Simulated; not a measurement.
# Pd2InLu, a composed functional: a self-consistent calculation at fixed positions

Program: an electronic-structure code (development build), plane waves with its own PAW datasets. The cell is a known structure type with other elements put in, at an estimated volume. It was generated, and needn't be a real material.

## Input

Lengths are in Å, energies in eV and positions fractional. Keys for the starting density, mixing and convergence are left out.

```yaml
crystal:
  lattice:
    - [0.0, 3.324552, 3.324552]
    - [3.324552, 0.0, 3.324552]
    - [3.324552, 3.324552, 0.0]
  atoms:
    - { symbol: Pd, position: [0.25, 0.25, 0.25] }
    - { symbol: Pd, position: [0.75, 0.75, 0.75] }
    - { symbol: In, position: [0.0, 0.0, 0.0] }
    - { symbol: Lu, position: [0.5, 0.5, 0.5] }
kpoints:
  mp_grid: { grid: [5, 5, 5], shift: [0.0, 0.0, 0.0] }
magnetization:
  spin_polarized: false
scf:
  occupations: { method: fermi_dirac }
  lower_state_search: "off"
hamiltonian:
  pseudopotentials: { kind: paw }
  xc: { exchange: rpbe, correlation: lyp }
basis:
  ecutwfc: 420
```

## Result

- Free energy: -34294.3367 eV per cell, -8573.5842 eV per atom (its zero depends on the PAW datasets)
- Energy extrapolated to zero smearing: -34294.3009 eV per cell
- Valence electrons: 74
- k-points at the start of the run: 10
- Spin: not polarised

Electrons near each atom are the smooth valence density's integral over a sphere (radii in Å: Pd 1.40, In 1.40, Lu 1.40). The spheres may overlap, only waves up to 11 Å⁻¹ are summed, and the values aren't ionic charges.

| Atom | Electrons |
|---|---|
| Pd 1 | 17.39 |
| Pd 2 | 17.39 |
| In 3 | 11.61 |
| Lu 4 | 22.99 |

Long-wave Fourier components of the smooth valence density, as its integral over the cell times exp(-iG·r), in electrons:

| h k l | d, Å | Re | Im |
|---|---|---|---|
| 0 1 0 | 3.839 | -10.3 | 0.00 |
| 1 0 0 | 3.839 | -10.3 | 0.00 |
| 1 1 1 | 3.839 | -10.3 | 0.00 |
| 0 0 1 | 3.839 | -10.3 | 0.00 |
| 0 1 1 | 3.325 | 1.19 | 0.00 |
| 1 0 1 | 3.325 | 1.19 | 0.00 |
| 1 1 0 | 3.325 | 1.19 | 0.00 |
| 1 2 1 | 2.351 | 38.8 | 0.00 |
| 2 1 1 | 2.351 | 38.8 | 0.00 |
| 0 1 -1 | 2.351 | 38.8 | 0.00 |
| 1 0 -1 | 2.351 | 38.8 | 0.00 |
| 1 1 2 | 2.351 | 38.8 | 0.00 |
| 1 -1 0 | 2.351 | 38.8 | 0.00 |
| 1 2 2 | 2.005 | -7.83 | 0.00 |

This state isn't known to be the ground state.
